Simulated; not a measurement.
# Sb2S3, r2SCAN: a self-consistent calculation at fixed positions

Program: an electronic-structure code (development build), plane waves with its own PAW datasets. The cell is a known structure type with other elements put in, then strained and with its atoms displaced. It was generated, and needn't be a real material.

## Input

Lengths are in Å, energies in eV and positions fractional. Keys for the starting density, mixing and convergence are left out.

```yaml
crystal:
  lattice:
    - [1.930745, 3.349946, 0.01578]
    - [-1.98985, 3.38407, 0.006836]
    - [0.040998, -2.213583, 9.603708]
  atoms:
    - { symbol: Sb, position: [0.428646, 0.384231, 0.198129] }
    - { symbol: Sb, position: [0.629871, 0.601279, 0.807283] }
    - { symbol: S, position: [0.789888, 0.798481, 0.365775] }
    - { symbol: S, position: [0.210727, 0.216737, 0.642366] }
    - { symbol: S, position: [0.002467, 0.99353, 0.994557] }
kpoints:
  mp_grid: { grid: [5, 5, 2], shift: [0.0, 0.5, 0.0] }
magnetization:
  spin_polarized: false
scf:
  occupations: { method: cold, width: 0.1799 }
  lower_state_search: "off"
hamiltonian:
  pseudopotentials: { kind: paw }
  xc: r2scan
basis:
  ecutwfc: 500
```

## Result

- Free energy: -15716.5090 eV per cell, -3143.3018 eV per atom (its zero depends on the PAW datasets)
- Energy extrapolated to zero smearing: -15716.5090 eV per cell
- Valence electrons: 48
- k-points at the start of the run: 26
- Spin: not polarised

Electrons near each atom are the smooth valence density's integral over a sphere (radii in Å: Sb 1.40, S 1.32). The spheres may overlap, only waves up to 11 Å⁻¹ are summed, and the values aren't ionic charges.

| Atom | Electrons |
|---|---|
| Sb 1 | 12.78 |
| Sb 2 | 12.82 |
| S 3 | 5.12 |
| S 4 | 5.15 |
| S 5 | 5.24 |

Long-wave Fourier components of the smooth valence density, as the integral over the cell of the density times exp(-iG·r), in electrons:

| h k l | d, Å | Re | Im |
|---|---|---|---|
| 0 0 1 | 9.611 | 7.77 | 0.23 |
| 0 0 2 | 4.806 | -15.0 | 0.97 |
| 0 1 0 | 3.390 | -10.2 | -0.62 |
| 1 0 0 | 3.342 | -10.5 | 2.71 |
| 1 1 -1 | 3.341 | -11.3 | 1.83 |
| 0 1 -1 | 3.322 | 3.80 | 0.54 |
| 1 1 0 | 3.283 | 2.48 | -0.32 |
| 1 0 -1 | 3.269 | 2.86 | -1.13 |
| 0 0 3 | 3.204 | -7.90 | 0.73 |
| 0 1 1 | 3.085 | -9.44 | -0.46 |
| 1 0 1 | 3.056 | -8.62 | 2.91 |
| 1 1 -2 | 3.042 | -8.29 | 1.38 |
| 0 1 -2 | 2.938 | 24.3 | 1.30 |
| 1 1 1 | 2.916 | 24.0 | -2.81 |

This state isn't known to be the ground state.
